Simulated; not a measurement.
# Ba4Cd2Ga4, HSE06: a self-consistent calculation at fixed positions

Program: an electronic-structure code (development build), plane waves with its own PAW datasets. The cell is a known structure type with other elements put in, at an estimated volume. It was generated, and needn't be a real material.

## Input

Lengths are in Å, energies in eV and positions fractional. Keys for the starting density, mixing and convergence are left out.

```yaml
crystal:
  lattice:
    - [4.514572, 0.0, 0.0]
    - [2.257286, -8.555242, 0.0]
    - [0.0, 0.0, -7.916476]
  atoms:
    - { symbol: Ba, position: [0.29573, 0.40854, 0.3946] }
    - { symbol: Ba, position: [0.70427, 0.59146, 0.8946] }
    - { symbol: Ba, position: [0.46203, 0.07594, 0.72941] }
    - { symbol: Ba, position: [0.53797, 0.92406, 0.22941] }
    - { symbol: Cd, position: [0.09416, 0.81168, 0.58027] }
    - { symbol: Cd, position: [0.90584, 0.18832, 0.08027] }
    - { symbol: Ga, position: [0.06019, 0.87962, 0.92981] }
    - { symbol: Ga, position: [0.93981, 0.12038, 0.42981] }
    - { symbol: Ga, position: [0.329, 0.342, 0.99993] }
    - { symbol: Ga, position: [0.671, 0.658, 0.49993] }
kpoints:
  mp_grid: { grid: [3, 1, 2], shift: [0, 0, 0] }
magnetization:
  spin_polarized: false
scf:
  occupations: { method: fermi_dirac }
hamiltonian:
  pseudopotentials: { kind: paw }
  xc: hse06
basis:
  ecutwfc: 420
```

## Result

The hybrid ran on the mesh above. Its free energy and density were then corrected to a 4×2×3 mesh, by adding the change that a PBE run showed between the two meshes.

- Free energy: -55468.5432 eV per cell, -5546.8543 eV per atom (its zero depends on the PAW datasets)
- Valence electrons: 132
- k-points at the start of the run: 4
- Spin: not polarised

Electrons near each atom are the smooth valence density's integral over a sphere (radii in Å: Ba 1.40, Cd 1.40, Ga 1.40). The spheres may overlap, only waves up to 11 Å⁻¹ are summed, and the values aren't ionic charges.

| Atom | Electrons |
|---|---|
| Ba 1 | 7.41 |
| Ba 2 | 7.41 |
| Ba 3 | 7.45 |
| Ba 4 | 7.45 |
| Cd 5 | 18.85 |
| Cd 6 | 18.85 |
| Ga 7 | 11.90 |
| Ga 8 | 11.90 |
| Ga 9 | 11.95 |
| Ga 10 | 11.95 |

Long-wave Fourier components of the smooth valence density, as its integral over the cell times exp(-iG·r), in electrons:

| h k l | d, Å | Re | Im |
|---|---|---|---|
| 0 1 0 | 8.555 | 19.6 | 0.00 |
| 0 1 1 | 5.811 | -21.0 | -26.9 |
| 0 1 -1 | 5.811 | 21.0 | -26.9 |
| 1 0 0 | 4.365 | 22.6 | 0.00 |
| 1 1 0 | 4.365 | 22.6 | 0.00 |
| 0 2 0 | 4.278 | -19.5 | 0.00 |
| 0 0 2 | 3.958 | 43.3 | -3.22 |
| 1 0 1 | 3.823 | 8.02 | -2.03 |
| 1 0 -1 | 3.823 | -8.02 | -2.03 |
| 1 1 1 | 3.823 | -8.03 | 2.02 |
| 1 1 -1 | 3.823 | 8.03 | 2.02 |
| 0 2 1 | 3.763 | -5.95 | 12.3 |
| 0 2 -1 | 3.763 | 5.95 | 12.3 |
| 0 1 2 | 3.592 | -5.31 | -7.94 |

This state isn't known to be the ground state.
